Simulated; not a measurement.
# Co2S8Mo4, a composed functional: a self-consistent calculation at fixed positions

Program: an electronic-structure code (development build), plane waves with its own PAW datasets. The cell is a slab in vacuum. It was generated, and needn't be a real material.

## Input

Lengths are in Å, energies in eV and positions fractional. Keys for the starting density, mixing and convergence are left out.

```yaml
crystal:
  lattice:
    - [3.390801, 0.0, 0.0]
    - [-1.75004, 6.454467, 0.0]
    - [0.0, 0.0, 25.91279652]
  atoms:
    - { symbol: Co, position: [0.786644, 0.67702, 0.46719975] }
    - { symbol: Co, position: [0.564296, 0.296169, 0.66853292] }
    - { symbol: S, position: [0.137299, 0.378812, 0.47661933] }
    - { symbol: S, position: [0.931446, 0.045521, 0.67197674] }
    - { symbol: S, position: [0.411675, 0.940993, 0.46086843] }
    - { symbol: S, position: [0.134801, 0.590861, 0.66118897] }
    - { symbol: S, position: [0.016051, 0.060189, 0.34722236] }
    - { symbol: S, position: [0.86035, 0.728517, 0.55762321] }
    - { symbol: S, position: [0.792814, 0.63665, 0.372882] }
    - { symbol: S, position: [0.581346, 0.249406, 0.58192051] }
    - { symbol: Mo, position: [0.186363, 0.434063, 0.32802326] }
    - { symbol: Mo, position: [0.963629, 0.069861, 0.52256151] }
    - { symbol: Mo, position: [0.598584, 0.287028, 0.40533947] }
    - { symbol: Mo, position: [0.382675, 0.929834, 0.60315801] }
kpoints:
  mp_grid: { grid: [6, 3, 1], shift: [0.0, 0.5, 0.0] }
magnetization:
  spin_polarized: false
scf:
  occupations: { method: fermi_dirac }
  lower_state_search: "off"
hamiltonian:
  pseudopotentials: { kind: paw }
  xc: { exchange: { slater: 0.22, rpw86: 0.78 }, correlation: pbe }
efield:
  axis: 3
  dipole_correction: true
basis:
  ecutwfc: 420
```

## Result

- Free energy: -37284.1346 eV per cell, -2663.1525 eV per atom (its zero depends on the PAW datasets)
- Energy extrapolated to zero smearing: -37283.9090 eV per cell
- Valence electrons: 138
- k-points at the start of the run: 10
- Spin: not polarised

Electrons near each atom are the smooth valence density's integral over a sphere (radii in Å: Co 1.39, S 1.32, Mo 1.40). The spheres may overlap, only waves up to 11 Å⁻¹ are summed, and the values aren't ionic charges.

| Atom | Electrons |
|---|---|
| Co 1 | 16.59 |
| Co 2 | 16.57 |
| S 3 | 5.49 |
| S 4 | 5.34 |
| S 5 | 5.49 |
| S 6 | 5.11 |
| S 7 | 5.21 |
| S 8 | 5.57 |
| S 9 | 5.49 |
| S 10 | 5.67 |
| Mo 11 | 12.57 |
| Mo 12 | 12.87 |
| Mo 13 | 12.54 |
| Mo 14 | 12.99 |

Long-wave Fourier components of the smooth valence density, as the integral over the cell of the density times exp(-iG·r), in electrons:

| h k l | d, Å | Re | Im |
|---|---|---|---|
| 0 0 1 | 25.913 | -103 | 5.50 |
| 0 0 2 | 12.956 | 30.7 | -3.69 |
| 0 0 3 | 8.638 | 20.0 | -4.90 |
| 0 0 4 | 6.478 | -18.7 | 12.5 |
| 0 1 0 | 6.455 | -1.06 | -15.9 |
| 0 1 1 | 6.263 | -0.12 | 20.5 |
| 0 1 -1 | 6.263 | -7.12 | -9.51 |
| 0 1 2 | 5.777 | 9.84 | -6.03 |
| 0 1 -2 | 5.777 | 13.7 | 35.9 |
| 0 0 5 | 5.183 | -11.3 | -12.7 |
| 0 1 3 | 5.170 | -15.9 | -7.27 |
| 0 1 -3 | 5.170 | -9.27 | -41.9 |
| 0 1 4 | 4.572 | 8.03 | 4.21 |
| 0 1 -4 | 4.572 | -1.98 | 25.8 |

This state isn't known to be the ground state. Spin polarisation was switched off, and a magnetic state may lie much lower.
